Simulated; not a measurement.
# RhSb, r2SCAN: a self-consistent calculation at fixed positions

Program: an electronic-structure code (development build), plane waves with its own PAW datasets. The cell is a known structure type with other elements put in, at an estimated volume. It was generated, and needn't be a real material.

## Input

Lengths are in Å, energies in eV and positions fractional. Keys for the starting density, mixing and convergence are left out.

```yaml
crystal:
  lattice:
    - [0.0, 2.862839, 2.862839]
    - [2.862839, 0.0, 2.862839]
    - [2.862839, 2.862839, 0.0]
  atoms:
    - { symbol: Rh, position: [0.0, 0.0, 0.0] }
    - { symbol: Sb, position: [0.5, 0.5, 0.5] }
kpoints:
  mp_grid: { grid: [5, 5, 5], shift: [0.0, 0.0, 0.0] }
magnetization:
  spin_polarized: false
scf:
  occupations: { method: fermi_dirac }
  lower_state_search: "off"
hamiltonian:
  pseudopotentials: { kind: paw }
  xc: r2scan
basis:
  ecutwfc: 500
```

## Result

- Free energy: -12914.1986 eV per cell, -6457.0993 eV per atom (its zero depends on the PAW datasets)
- Energy extrapolated to zero smearing: -12914.1543 eV per cell
- Valence electrons: 32
- k-points at the start of the run: 10
- Spin: not polarised

Electrons near each atom are the smooth valence density's integral over a sphere (radii in Å: Rh 1.40, Sb 1.40). The spheres may overlap, only waves up to 11 Å⁻¹ are summed, and the values aren't ionic charges.

| Atom | Electrons |
|---|---|
| Rh 1 | 16.06 |
| Sb 2 | 12.99 |

Long-wave Fourier components of the smooth valence density, as its integral over the cell times exp(-iG·r), in electrons:

| h k l | d, Å | Re | Im |
|---|---|---|---|
| 0 0 1 | 3.306 | 2.05 | 0.00 |
| 0 1 0 | 3.306 | 2.05 | 0.00 |
| 1 0 0 | 3.306 | 2.05 | 0.00 |
| 1 1 1 | 3.306 | 2.05 | 0.00 |
| 0 1 1 | 2.863 | 18.7 | 0.00 |
| 1 0 1 | 2.863 | 18.7 | 0.00 |
| 1 1 0 | 2.863 | 18.7 | 0.00 |
| 0 1 -1 | 2.024 | 12.8 | 0.00 |
| 1 0 -1 | 2.024 | 12.8 | 0.00 |
| 1 1 2 | 2.024 | 12.8 | 0.00 |
| 1 2 1 | 2.024 | 12.8 | 0.00 |
| 1 -1 0 | 2.024 | 12.8 | 0.00 |
| 2 1 1 | 2.024 | 12.8 | 0.00 |
| 0 1 2 | 1.726 | 0.32 | 0.00 |

This state isn't known to be the ground state.
